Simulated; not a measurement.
# MnAg2O2, a composed functional: a self-consistent calculation at fixed positions

Program: an electronic-structure code (development build), plane waves with its own PAW datasets. The cell is a known structure type with other elements put in, then strained and with its atoms displaced. It was generated, and needn't be a real material.

## Input

Lengths are in Å, energies in eV and positions fractional. Keys for the starting density, mixing and convergence are left out.

```yaml
crystal:
  lattice:
    - [2.849622, 0.017769, 0.011488]
    - [-1.409423, 2.495495, -0.005611]
    - [-1.388159, 0.82633, 7.92246]
  atoms:
    - { symbol: Mn, position: [0.93801, 0.968874, 0.982073] }
    - { symbol: Ag, position: [0.174579, 0.795243, 0.619745] }
    - { symbol: Ag, position: [0.815618, 0.259828, 0.363013] }
    - { symbol: O, position: [0.354844, 0.662708, 0.123693] }
    - { symbol: O, position: [0.562292, 0.349145, 0.873441] }
kpoints:
  mp_grid: { grid: [7, 7, 3], shift: [0.0, 0.0, 0.0] }
magnetization:
  spin_polarized: false
scf:
  occupations: { method: gaussian, width: 0.0396 }
  lower_state_search: "off"
hamiltonian:
  pseudopotentials: { kind: paw }
  xc: { exchange: { b88: 0.58, rpbe: 0.42 }, correlation: lyp }
basis:
  ecutwfc: 420
```

## Result

- Free energy: -20244.9331 eV per cell, -4048.9866 eV per atom (its zero depends on the PAW datasets)
- Energy extrapolated to zero smearing: -20244.9303 eV per cell
- Valence electrons: 65
- k-points at the start of the run: 74
- Spin: not polarised

Electrons near each atom are the smooth valence density's integral over a sphere (radii in Å: Mn 1.40, Ag 1.40, O 0.95). The spheres may overlap, only waves up to 11 Å⁻¹ are summed, and the values aren't ionic charges.

| Atom | Electrons |
|---|---|
| Mn 1 | 15.91 |
| Ag 2 | 18.23 |
| Ag 3 | 18.22 |
| O 4 | 5.70 |
| O 5 | 5.80 |

Long-wave Fourier components of the smooth valence density, as its integral over the cell times exp(-iG·r), in electrons:

| h k l | d, Å | Re | Im |
|---|---|---|---|
| 0 0 1 | 7.928 | -2.50 | 0.30 |
| 0 0 2 | 3.964 | 10.4 | 2.49 |
| 0 0 3 | 2.643 | 20.0 | 5.75 |
| 0 1 0 | 2.490 | 7.06 | 1.51 |
| 1 0 0 | 2.478 | 11.7 | 2.18 |
| 0 1 1 | 2.450 | -6.65 | 4.70 |
| 1 -1 -1 | 2.449 | 7.89 | -0.26 |
| 1 0 -1 | 2.434 | -12.4 | 2.67 |
| 1 -1 0 | 2.416 | -9.18 | -2.04 |
| 0 1 -1 | 2.308 | 14.0 | -1.84 |
| 1 0 1 | 2.302 | 7.66 | 2.85 |
| 1 -1 -2 | 2.270 | 12.6 | -1.19 |
| 0 1 2 | 2.216 | 32.2 | 2.06 |
| 1 0 -2 | 2.200 | 28.9 | 1.04 |

This state isn't known to be the ground state.
